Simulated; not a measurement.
# Hg4O4, PBE: a self-consistent calculation at fixed positions

Program: an electronic-structure code (development build), plane waves with its own PAW datasets. The cell is strained, with displaced atoms. It was generated, and needn't be a real material.

## Input

Lengths are in Å, energies in eV and positions fractional. Keys for the starting density, mixing and convergence are left out.

```yaml
crystal:
  lattice:
    - [6.56058, -0.003411, -0.004364]
    - [-0.002848, 5.487929, -5.6e-05]
    - [-0.002324, -3.5e-05, 3.493417]
  atoms:
    - { symbol: Hg, position: [0.098108, 0.259997, 0.267177] }
    - { symbol: Hg, position: [0.397603, 0.760829, 0.720253] }
    - { symbol: Hg, position: [0.621759, 0.256897, 0.24208] }
    - { symbol: Hg, position: [0.899263, 0.739928, 0.760675] }
    - { symbol: O, position: [0.352555, 0.256295, 0.602186] }
    - { symbol: O, position: [0.120512, 0.765474, 0.083203] }
    - { symbol: O, position: [0.875577, 0.256795, 0.888653] }
    - { symbol: O, position: [0.641576, 0.744058, 0.406938] }
kpoints:
  mp_grid: { grid: [3, 4, 5], shift: [0.0, 0.0, 0.0] }
magnetization:
  spin_polarized: false
scf:
  occupations: { method: fermi_dirac }
  lower_state_search: "off"
hamiltonian:
  pseudopotentials: { kind: paw }
  xc: pbe
basis:
  ecutwfc: 420
```

## Result

- Free energy: -57514.9463 eV per cell, -7189.3683 eV per atom (its zero depends on the PAW datasets)
- Energy extrapolated to zero smearing: -57514.9460 eV per cell
- Valence electrons: 104
- k-points at the start of the run: 31
- Spin: not polarised

Electrons near each atom are the smooth valence density's integral over a sphere (radii in Å: Hg 1.40, O 0.95). The spheres may overlap, only waves up to 11 Å⁻¹ are summed, and the values aren't ionic charges.

| Atom | Electrons |
|---|---|
| Hg 1 | 18.78 |
| Hg 2 | 18.67 |
| Hg 3 | 18.56 |
| Hg 4 | 18.94 |
| O 5 | 5.54 |
| O 6 | 5.66 |
| O 7 | 5.62 |
| O 8 | 5.62 |

Long-wave Fourier components of the smooth valence density, as its integral over the cell times exp(-iG·r), in electrons:

| h k l | d, Å | Re | Im |
|---|---|---|---|
| 1 0 0 | 6.561 | 2.97 | 1.84 |
| 0 1 0 | 5.488 | -1.85 | -0.05 |
| 1 -1 0 | 4.212 | -2.38 | -0.18 |
| 1 1 0 | 4.207 | -0.56 | -2.99 |
| 0 0 1 | 3.493 | -2.46 | 0.74 |
| 2 0 0 | 3.280 | 10.7 | -0.47 |
| 1 0 -1 | 3.085 | 8.81 | 3.42 |
| 1 0 1 | 3.082 | 12.8 | 2.30 |
| 0 1 -1 | 2.947 | 38.9 | -1.46 |
| 0 1 1 | 2.947 | -38.2 | 0.54 |
| 2 -1 0 | 2.817 | 28.5 | -2.28 |
| 2 1 0 | 2.814 | -28.9 | 3.62 |
| 0 2 0 | 2.744 | -62.0 | 3.71 |
| 1 -1 -1 | 2.690 | -10.5 | -4.46 |

This state isn't known to be the ground state.
